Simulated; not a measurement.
# Co6N2, r2SCAN with spin-orbit coupling: a self-consistent calculation at fixed positions

Program: an electronic-structure code (development build), plane waves with its own PAW datasets. The cell is a known structure type with other elements put in, at an estimated volume. It was generated, and needn't be a real material.

## Input

Lengths are in Å, energies in eV and positions fractional. Keys for the starting density, mixing and convergence are left out.

```yaml
crystal:
  lattice:
    - [3.594967, 3.594967, 0.0]
    - [0.0, 3.594967, 3.594967]
    - [3.594967, 0.0, 3.594967]
  atoms:
    - { symbol: Co, position: [0.25, 0.75, 0.25], spin: 3, spin_axis: [-0.23843, 0.21326, -0.94745] }
    - { symbol: Co, position: [0.75, 0.25, 0.75], spin: 3, spin_axis: [-0.23843, 0.21326, -0.94745] }
    - { symbol: Co, position: [0.25, 0.25, 0.75], spin: 3, spin_axis: [-0.23843, 0.21326, -0.94745] }
    - { symbol: Co, position: [0.75, 0.75, 0.25], spin: 3, spin_axis: [-0.23843, 0.21326, -0.94745] }
    - { symbol: Co, position: [0.25, 0.75, 0.75], spin: 3, spin_axis: [-0.23843, 0.21326, -0.94745] }
    - { symbol: Co, position: [0.75, 0.25, 0.25], spin: 3, spin_axis: [-0.23843, 0.21326, -0.94745] }
    - { symbol: "N", position: [0.0, 0.0, 0.0] }
    - { symbol: "N", position: [0.5, 0.5, 0.5] }
kpoints:
  mp_grid: { grid: [4, 4, 4], shift: [0.0, 0.0, 0.0] }
magnetization:
  noncollinear: true
  spin_orbit: true
scf:
  occupations: { method: fermi_dirac, width: 0.0253 }
hamiltonian:
  pseudopotentials: { kind: paw_fr }
  xc: r2scan
basis:
  ecutwfc: 500
```

## Result

- Free energy: -31547.3531 eV per cell, -3943.4191 eV per atom (its zero depends on the PAW datasets)
- Energy extrapolated to zero smearing: -31547.3457 eV per cell
- Valence electrons: 112
- k-points at the start of the run: 36
- Spin: spinor wavefunctions
- Total spin moment of the cell: about (-2.5, 2.2, -9.9) μB

Electrons near each atom are the smooth valence density's integral over a sphere (radii in Å: Co 1.39, N 1.02). The spheres may overlap, only waves up to 11 Å⁻¹ are summed, and the values aren't ionic charges. The spin moments are the program's own, under a smooth weight round each atom that overlaps its neighbours', so an atom can show some of a neighbour's spin and they needn't add up to the total.

| Atom | Electrons | Spin moment (x, y, z), μB |
|---|---|---|
| Co 1 | 17.53 | -0.41, 0.37, -1.63 |
| Co 2 | 17.53 | -0.41, 0.37, -1.63 |
| Co 3 | 17.53 | -0.41, 0.37, -1.63 |
| Co 4 | 17.53 | -0.41, 0.37, -1.63 |
| Co 5 | 17.53 | -0.41, 0.37, -1.64 |
| Co 6 | 17.53 | -0.41, 0.37, -1.64 |
| N 7 | 5.69 | -0.19, 0.17, -0.77 |
| N 8 | 5.69 | -0.19, 0.17, -0.77 |

Long-wave Fourier components of the smooth valence density, as its integral over the cell times exp(-iG·r), in electrons:

| h k l | d, Å | Re | Im |
|---|---|---|---|
| 0 1 1 | 3.595 | 34.6 | 0.00 |
| 1 0 1 | 3.595 | 34.6 | 0.00 |
| 1 1 0 | 3.595 | 34.6 | 0.00 |
| 1 -1 0 | 2.542 | -17.0 | 0.00 |
| 0 1 -1 | 2.542 | -17.0 | 0.00 |
| 1 0 -1 | 2.542 | -17.0 | 0.00 |
| 1 1 2 | 2.542 | -17.0 | 0.00 |
| 1 2 1 | 2.542 | -17.0 | 0.00 |
| 2 1 1 | 2.542 | -17.0 | 0.00 |
| 0 0 2 | 2.076 | -54.7 | 0.00 |
| 0 2 0 | 2.076 | -54.7 | 0.00 |
| 2 0 0 | 2.076 | -54.7 | 0.00 |
| 2 2 2 | 2.076 | -54.7 | 0.00 |
| 0 2 2 | 1.798 | 55.7 | 0.00 |

This state isn't known to be the ground state.
